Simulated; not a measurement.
# CdMgNa2As2, PBE with spin-orbit coupling: a self-consistent calculation at fixed positions

Program: an electronic-structure code (development build), plane waves with its own PAW datasets. The cell is a crystal's, with a point defect. It was generated, and needn't be a real material.

## Input

Lengths are in Å, energies in eV and positions fractional. Keys for the starting density, mixing and convergence are left out.

```yaml
crystal:
  lattice:
    - [4.657168, 0.058903, 0.061399]
    - [0.058903, 4.571434, -0.058891]
    - [0.09911, -0.095062, 7.405162]
  atoms:
    - { symbol: Cd, position: [0.947108, 0.914435, 0.981552] }
    - { symbol: Mg, position: [0.437938, 0.440072, 0.97327] }
    - { symbol: Na, position: [0.522795, 0.998748, 0.648062] }
    - { symbol: Na, position: [0.995646, 0.495134, 0.364579] }
    - { symbol: As, position: [0.582029, 0.999551, 0.194265] }
    - { symbol: As, position: [0.979648, 0.569821, 0.779342] }
kpoints:
  mp_grid: { grid: [4, 4, 3], shift: [0.5, 0.0, 0.5] }
magnetization:
  noncollinear: true
  spin_orbit: true
scf:
  occupations: { method: fermi_dirac }
hamiltonian:
  pseudopotentials: { kind: paw_fr }
  xc: pbe
basis:
  ecutwfc: 420
```

## Result

- Free energy: -22866.8759 eV per cell, -3811.1460 eV per atom (its zero depends on the PAW datasets)
- Energy extrapolated to zero smearing: -22866.8751 eV per cell
- Valence electrons: 78
- k-points at the start of the run: 24
- Spin: spinor wavefunctions, with every site's spin moment under 0.01 μB

Electrons near each atom are the smooth valence density's integral over a sphere (radii in Å: Cd 1.40, Mg 1.40, Na 1.40, As 1.40). The spheres may overlap, only waves up to 11 Å⁻¹ are summed, and the values aren't ionic charges.

| Atom | Electrons |
|---|---|
| Cd 1 | 19.23 |
| Mg 2 | 8.86 |
| Na 3 | 8.19 |
| Na 4 | 8.17 |
| As 5 | 14.14 |
| As 6 | 14.39 |

Long-wave Fourier components of the smooth valence density, as its integral over the cell times exp(-iG·r), in electrons:

| h k l | d, Å | Re | Im |
|---|---|---|---|
| 0 0 1 | 7.401 | 24.4 | 4.68 |
| 1 0 0 | 4.655 | 9.66 | 11.4 |
| 0 1 0 | 4.569 | 7.69 | 10.6 |
| 1 0 1 | 3.989 | 8.89 | 14.2 |
| 0 1 -1 | 3.934 | 14.2 | 16.1 |
| 1 0 -1 | 3.893 | 2.33 | -6.78 |
| 0 1 1 | 3.843 | 3.02 | -3.79 |
| 0 0 2 | 3.701 | -0.47 | 2.99 |
| 1 1 0 | 3.304 | -18.7 | 25.1 |
| 1 -1 0 | 3.219 | -10.6 | -2.18 |
| 1 1 1 | 3.017 | 15.7 | 17.4 |
| 1 1 -1 | 3.017 | 18.6 | 16.7 |
| 1 -1 1 | 2.993 | 33.1 | -0.25 |
| 1 0 2 | 2.936 | 7.76 | 19.1 |

This state isn't known to be the ground state.
